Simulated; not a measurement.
# Mg4Sn4Sr4, PBE: a self-consistent calculation at fixed positions

Program: an electronic-structure code (development build), plane waves with its own PAW datasets. The cell is strained, with displaced atoms. It was generated, and needn't be a real material.

## Input

Lengths are in Å, energies in eV and positions fractional. Keys for the starting density, mixing and convergence are left out.

```yaml
crystal:
  lattice:
    - [8.284424, 0.058884, -0.124684]
    - [0.035417, 4.916904, -0.018579]
    - [-0.133372, -0.033041, 9.105938]
  atoms:
    - { symbol: Mg, position: [0.670665, 0.231684, 0.030494] }
    - { symbol: Mg, position: [0.851816, 0.765547, 0.54315] }
    - { symbol: Mg, position: [0.13106, 0.245243, 0.419598] }
    - { symbol: Mg, position: [0.351014, 0.762531, 0.923273] }
    - { symbol: Sn, position: [0.291519, 0.235633, 0.105946] }
    - { symbol: Sn, position: [0.25412, 0.682514, 0.613023] }
    - { symbol: Sn, position: [0.793145, 0.255035, 0.386305] }
    - { symbol: Sn, position: [0.717664, 0.764433, 0.897082] }
    - { symbol: Sr, position: [0.503894, 0.26842, 0.690382] }
    - { symbol: Sr, position: [0.970404, 0.793812, 0.218483] }
    - { symbol: Sr, position: [0.011483, 0.256763, 0.788329] }
    - { symbol: Sr, position: [0.501659, 0.732199, 0.31035] }
kpoints:
  mp_grid: { grid: [2, 4, 2], shift: [0.5, 0.0, 0.0] }
magnetization:
  spin_polarized: false
scf:
  occupations: { method: fermi_dirac }
  lower_state_search: "off"
hamiltonian:
  pseudopotentials: { kind: paw }
  xc: pbe
basis:
  ecutwfc: 420
```

## Result

- Free energy: -45974.1538 eV per cell, -3831.1795 eV per atom (its zero depends on the PAW datasets)
- Energy extrapolated to zero smearing: -45974.1143 eV per cell
- Valence electrons: 136
- k-points at the start of the run: 8
- Spin: not polarised

Electrons near each atom are the smooth valence density's integral over a sphere (radii in Å: Mg 1.40, Sn 1.40, Sr 1.40). The spheres may overlap, only waves up to 11 Å⁻¹ are summed, and the values aren't ionic charges.

| Atom | Electrons |
|---|---|
| Mg 1 | 8.92 |
| Mg 2 | 8.88 |
| Mg 3 | 8.89 |
| Mg 4 | 8.86 |
| Sn 5 | 12.26 |
| Sn 6 | 12.34 |
| Sn 7 | 12.40 |
| Sn 8 | 12.35 |
| Sr 9 | 8.06 |
| Sr 10 | 8.06 |
| Sr 11 | 8.00 |
| Sr 12 | 8.01 |

Long-wave Fourier components of the smooth valence density, as the integral over the cell of the density times exp(-iG·r), in electrons:

| h k l | d, Å | Re | Im |
|---|---|---|---|
| 0 0 1 | 9.103 | -1.46 | 0.23 |
| 1 0 0 | 8.281 | -1.07 | 2.28 |
| 1 0 -1 | 6.218 | -19.6 | 5.89 |
| 1 0 1 | 6.037 | -13.9 | -4.18 |
| 0 1 0 | 4.916 | -0.22 | -1.24 |
| 0 0 2 | 4.551 | 10.7 | 6.89 |
| 0 1 -1 | 4.339 | 19.7 | 3.51 |
| 0 1 1 | 4.313 | -6.83 | -5.45 |
| 1 1 0 | 4.254 | 1.27 | 0.69 |
| 1 -1 0 | 4.202 | 3.30 | 9.52 |
| 2 0 0 | 4.141 | -22.7 | 8.52 |
| 1 0 -2 | 4.039 | 20.2 | 0.92 |
| 1 0 2 | 3.940 | -23.9 | 8.26 |
| 1 1 -1 | 3.886 | -5.31 | -2.36 |

This state isn't known to be the ground state.
